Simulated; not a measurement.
# SrFeO2, HSE06: a self-consistent calculation at fixed positions

Program: an electronic-structure code (development build), plane waves with its own PAW datasets. The cell is strained, with displaced atoms. It was generated, and needn't be a real material.

## Input

Lengths are in Å, energies in eV and positions fractional. Keys for the starting density, mixing and convergence are left out.

```yaml
crystal:
  lattice:
    - [3.957801, 0.023823, 0.000325]
    - [0.023823, 3.908893, -0.028635]
    - [0.000283, -0.024931, 3.418128]
  atoms:
    - { symbol: Sr, position: [0.495299, 0.505918, 0.526543], spin: 0.0 }
    - { symbol: Fe, position: [0.974298, 0.028367, 0.007634], spin: 4.0 }
    - { symbol: O, position: [0.507632, 0.996705, 0.982226], spin: 0.0 }
    - { symbol: O, position: [0.025433, 0.465334, 0.987847], spin: 0.0 }
kpoints:
  mp_grid: { grid: [5, 5, 5], shift: [0, 0, 0] }
magnetization:
  spin_polarized: true
scf:
  occupations: { method: fermi_dirac }
hamiltonian:
  pseudopotentials: { kind: paw }
  xc: hse06
basis:
  ecutwfc: 420
```

## Result

- Free energy: -9163.2994 eV per cell, -2290.8248 eV per atom (its zero depends on the PAW datasets)
- Energy extrapolated to zero smearing: -9163.2992 eV per cell
- Valence electrons: 38
- k-points at the start of the run: 63
- Spin: collinear
- Total spin moment of the cell: about 4.0 μB

Electrons near each atom are the smooth valence density's integral over a sphere (radii in Å: Sr 1.40, Fe 1.40, O 0.95). The spheres may overlap, only waves up to 11 Å⁻¹ are summed, and the values aren't ionic charges. The spin moments are the program's own, from other spheres that don't overlap.

| Atom | Electrons | Spin moment, μB |
|---|---|---|
| Sr 1 | 8.16 | -0.01 |
| Fe 2 | 16.30 | 3.15 |
| O 3 | 5.78 | 0.16 |
| O 4 | 5.82 | 0.17 |

Long-wave Fourier components of the smooth valence density, as its integral over the cell times exp(-iG·r), in electrons:

| h k l | d, Å | Re | Im |
|---|---|---|---|
| 1 0 0 | 3.958 | 6.41 | 1.32 |
| 0 1 0 | 3.908 | 6.59 | -3.09 |
| 0 0 1 | 3.418 | 16.5 | 1.26 |
| 1 1 0 | 2.798 | 6.45 | -0.37 |
| 1 -1 0 | 2.764 | 6.07 | 5.85 |
| 0 1 -1 | 2.592 | 14.0 | -1.80 |
| 1 0 1 | 2.587 | 14.0 | 0.05 |
| 1 0 -1 | 2.586 | 13.7 | 2.56 |
| 0 1 1 | 2.554 | 13.7 | -3.66 |
| 1 1 -1 | 2.176 | -0.51 | 0.39 |
| 1 -1 1 | 2.160 | -0.72 | 3.73 |
| 1 1 1 | 2.154 | -0.44 | -0.84 |
| 1 -1 -1 | 2.138 | -0.66 | 4.82 |
| 2 0 0 | 1.979 | 16.1 | 1.58 |

This state isn't known to be the ground state. A hybrid can settle in a wrong state on a partly filled d or f shell, so these values are doubtful.
